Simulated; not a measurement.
# P16, r2SCAN: a self-consistent calculation at fixed positions

Program: an electronic-structure code (development build), plane waves with its own PAW datasets. The cell is a known structure type with other elements put in, then strained and with its atoms displaced. It was generated, and needn't be a real material.

## Input

Lengths are in Å, energies in eV and positions fractional. Keys for the starting density, mixing and convergence are left out.

```yaml
crystal:
  lattice:
    - [0.003025, 3.596678, 0.000321]
    - [5.402593, -1.793785, 0.002799]
    - [-0.44255, 1.796554, -15.8365]
  atoms:
    - { symbol: P, position: [0.079805, 0.803617, 0.651038] }
    - { symbol: P, position: [0.920361, 0.205951, 0.348251] }
    - { symbol: P, position: [0.159861, 0.341842, 0.99519] }
    - { symbol: P, position: [0.849236, 0.675835, 0.993099] }
    - { symbol: P, position: [0.408048, 0.025542, 0.107123] }
    - { symbol: P, position: [0.501479, 0.97125, 0.893019] }
    - { symbol: P, position: [0.322385, 0.928843, 0.311934] }
    - { symbol: P, position: [0.641726, 0.041065, 0.695253] }
    - { symbol: P, position: [0.149504, 0.830819, 0.494154] }
    - { symbol: P, position: [0.800264, 0.146527, 0.51097] }
    - { symbol: P, position: [0.180542, 0.263483, 0.855617] }
    - { symbol: P, position: [0.810277, 0.755372, 0.150614] }
    - { symbol: P, position: [0.456375, 0.48475, 0.622686] }
    - { symbol: P, position: [0.557966, 0.514705, 0.378631] }
    - { symbol: P, position: [0.122086, 0.455578, 0.186804] }
    - { symbol: P, position: [0.849216, 0.557574, 0.818116] }
kpoints:
  mp_grid: { grid: [5, 4, 2], shift: [0.0, 0.0, 0.0] }
magnetization:
  spin_polarized: false
scf:
  occupations: { method: cold, width: 0.1231 }
  lower_state_search: "off"
hamiltonian:
  pseudopotentials: { kind: paw }
  xc: r2scan
basis:
  ecutwfc: 500
```

## Result

- Free energy: -12134.6961 eV per cell, -758.4185 eV per atom (its zero depends on the PAW datasets)
- Energy extrapolated to zero smearing: -12134.6943 eV per cell
- Valence electrons: 80
- k-points at the start of the run: 22
- Spin: not polarised

Electrons near each atom are the smooth valence density's integral over a sphere (radii in Å: P 1.39). The spheres may overlap, only waves up to 11 Å⁻¹ are summed, and the values aren't ionic charges.

| Atom | Electrons |
|---|---|
| P 1 | 4.61 |
| P 2 | 4.47 |
| P 3 | 4.36 |
| P 4 | 4.22 |
| P 5 | 4.18 |
| P 6 | 4.15 |
| P 7 | 4.20 |
| P 8 | 4.32 |
| P 9 | 4.22 |
| P 10 | 4.18 |
| P 11 | 4.60 |
| P 12 | 4.49 |
| P 13 | 4.07 |
| P 14 | 4.10 |
| P 15 | 4.09 |
| P 16 | 4.14 |

Long-wave Fourier components of the smooth valence density, as its integral over the cell times exp(-iG·r), in electrons:

| h k l | d, Å | Re | Im |
|---|---|---|---|
| 0 0 1 | 15.836 | 1.20 | 0.43 |
| 0 0 2 | 7.918 | 1.96 | 0.89 |
| 0 1 0 | 5.402 | 2.07 | 1.38 |
| 0 0 3 | 5.279 | 1.46 | 1.37 |
| 0 1 -1 | 5.158 | -3.50 | -0.38 |
| 0 1 1 | 5.069 | -2.75 | -0.11 |
| 0 1 -2 | 4.523 | -5.80 | 0.70 |
| 0 1 2 | 4.404 | 6.67 | -1.13 |
| 0 0 4 | 3.959 | -8.16 | 0.84 |
| 0 1 -3 | 3.831 | -0.74 | 0.65 |
| 0 1 3 | 3.723 | -0.21 | -0.76 |
| 1 0 0 | 3.398 | 2.25 | -0.70 |
| 1 -1 1 | 3.394 | 2.67 | -0.14 |
| 1 0 1 | 3.391 | -0.43 | -1.93 |

This state isn't known to be the ground state.
